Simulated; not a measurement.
# Ag2Ga2Se4, r2SCAN: a self-consistent calculation at fixed positions

Program: an electronic-structure code (development build), plane waves with its own PAW datasets. The cell matches entry 1509351 of the Crystallography Open Database, at 1.020 times its volume per atom.

## Input

Lengths are in Å, energies in eV and positions fractional. Keys for the starting density, mixing and convergence are left out.

```yaml
crystal:
  lattice:
    - [0.0, 6.012192, 0.0]
    - [6.012192, 0.0, 0.0]
    - [3.006096, 3.006096, -5.475694]
  atoms:
    - { symbol: Ag, position: [0.0, 0.0, 0.0] }
    - { symbol: Ag, position: [0.75, 0.25, 0.5] }
    - { symbol: Ga, position: [0.5, 0.5, 0.0] }
    - { symbol: Ga, position: [0.25, 0.75, 0.5] }
    - { symbol: Se, position: [0.375, 0.395, 0.75] }
    - { symbol: Se, position: [0.605, 0.125, 0.25] }
    - { symbol: Se, position: [0.875, 0.855, 0.75] }
    - { symbol: Se, position: [0.145, 0.625, 0.25] }
kpoints:
  mp_grid: { grid: [4, 4, 4], shift: [0.0, 0.0, 0.0] }
magnetization:
  spin_polarized: false
scf:
  occupations: { method: tetrahedron }
  lower_state_search: "off"
hamiltonian:
  pseudopotentials: { kind: paw }
  xc: r2scan
basis:
  ecutwfc: 500
```

## Result

- Free energy: -44705.1680 eV per cell, -5588.1460 eV per atom (its zero depends on the PAW datasets)
- Valence electrons: 128
- k-points at the start of the run: 13
- Spin: not polarised

Electrons near each atom are the smooth valence density's integral over a sphere (radii in Å: Ag 1.40, Ga 1.40, Se 1.40). The spheres may overlap, only waves up to 11 Å⁻¹ are summed, and the values aren't ionic charges.

| Atom | Electrons |
|---|---|
| Ag 1 | 18.13 |
| Ag 2 | 18.13 |
| Ga 3 | 12.03 |
| Ga 4 | 12.03 |
| Se 5 | 15.14 |
| Se 6 | 15.14 |
| Se 7 | 15.14 |
| Se 8 | 15.14 |

Long-wave Fourier components of the smooth valence density, as its integral over the cell times exp(-iG·r), in electrons:

| h k l | d, Å | Re | Im |
|---|---|---|---|
| 0 1 0 | 5.270 | 2.79 | -2.79 |
| 0 1 1 | 5.270 | 2.79 | 2.79 |
| 1 0 0 | 5.270 | 2.79 | 2.79 |
| 1 0 1 | 5.270 | 2.79 | -2.79 |
| 1 1 0 | 3.358 | 46.3 | 46.3 |
| 1 1 2 | 3.358 | 46.3 | -46.3 |
| 1 -1 1 | 3.358 | 46.3 | 46.3 |
| 1 -1 -1 | 3.358 | 46.3 | -46.3 |
| 0 1 2 | 3.120 | 5.87 | -5.87 |
| 0 1 -1 | 3.120 | 5.87 | 5.87 |
| 1 0 2 | 3.120 | 5.87 | 5.87 |
| 1 0 -1 | 3.120 | 5.87 | -5.87 |
| 0 2 1 | 3.006 | 0.49 | 0.00 |
| 2 0 1 | 3.006 | 0.49 | 0.00 |

This state isn't known to be the ground state.
